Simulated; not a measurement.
# Tm2In6, PBE: a self-consistent calculation at fixed positions

Program: an electronic-structure code (development build), plane waves with its own PAW datasets. The cell matches entry 1538914 of the Crystallography Open Database, at 1.028 times its volume per atom.

## Input

Lengths are in Å, energies in eV and positions fractional. Keys for the starting density, mixing and convergence are left out.

```yaml
crystal:
  lattice:
    - [4.49646061, 0.0, 0.0]
    - [0.0, 8.99292121, 0.0]
    - [0.0, 0.0, 4.49646061]
  atoms:
    - { symbol: Tm, position: [0.0, 0.0, 0.0], spin: 2.0 }
    - { symbol: Tm, position: [0.0, 0.5, 0.0], spin: 2.0 }
    - { symbol: In, position: [0.0, 0.25, 0.5] }
    - { symbol: In, position: [0.0, 0.75, 0.5] }
    - { symbol: In, position: [0.5, 0.0, 0.5] }
    - { symbol: In, position: [0.5, 0.5, 0.5] }
    - { symbol: In, position: [0.5, 0.25, 0.0] }
    - { symbol: In, position: [0.5, 0.75, 0.0] }
kpoints:
  mp_grid: { grid: [4, 2, 4], shift: [0.0, 0.5, 0.0] }
magnetization:
  spin_polarized: true
scf:
  occupations: { method: gaussian, width: 0.0568 }
hamiltonian:
  pseudopotentials: { kind: paw }
  xc: pbe
basis:
  ecutwfc: 420
```

## Result

- Free energy: -59412.8852 eV per cell, -7426.6107 eV per atom (its zero depends on the PAW datasets)
- Energy extrapolated to zero smearing: -59412.8771 eV per cell
- Valence electrons: 124
- k-points at the start of the run: 16 (the crystal's symmetry wasn't imposed)
- Spin: collinear
- Total spin moment of the cell: about 2.5 μB

Electrons near each atom are the smooth valence density's integral over a sphere (radii in Å: Tm 1.40, In 1.40). The spheres may overlap, only waves up to 11 Å⁻¹ are summed, and the values aren't ionic charges. The spin moments are the program's own, from other spheres that don't overlap.

| Atom | Electrons | Spin moment, μB |
|---|---|---|
| Tm 1 | 20.92 | 1.30 |
| Tm 2 | 20.92 | 1.30 |
| In 3 | 11.58 | -0.01 |
| In 4 | 11.58 | -0.01 |
| In 5 | 11.58 | -0.01 |
| In 6 | 11.58 | -0.01 |
| In 7 | 11.58 | -0.01 |
| In 8 | 11.58 | -0.01 |

Long-wave Fourier components of the smooth valence density, as its integral over the cell times exp(-iG·r), in electrons:

| h k l | d, Å | Re | Im |
|---|---|---|---|
| 0 0 1 | 4.497 | 18.0 | 0.00 |
| 1 0 0 | 4.497 | 18.0 | 0.00 |
| 0 2 0 | 4.497 | 18.0 | 0.00 |
| 1 0 1 | 3.179 | 16.5 | 0.00 |
| 1 0 -1 | 3.179 | 16.5 | 0.00 |
| 0 2 1 | 3.179 | 16.5 | 0.00 |
| 0 2 -1 | 3.179 | 16.5 | 0.00 |
| 1 2 0 | 3.179 | 16.5 | 0.00 |
| 1 -2 0 | 3.179 | 16.5 | 0.00 |
| 1 2 1 | 2.596 | 67.9 | 0.00 |
| 1 2 -1 | 2.596 | 67.9 | 0.00 |
| 1 -2 1 | 2.596 | 67.9 | 0.00 |
| 1 -2 -1 | 2.596 | 67.9 | 0.00 |
| 0 0 2 | 2.248 | 58.9 | 0.00 |

This state isn't known to be the ground state. An open f shell has many self-consistent states, and a run often ends in a higher one.
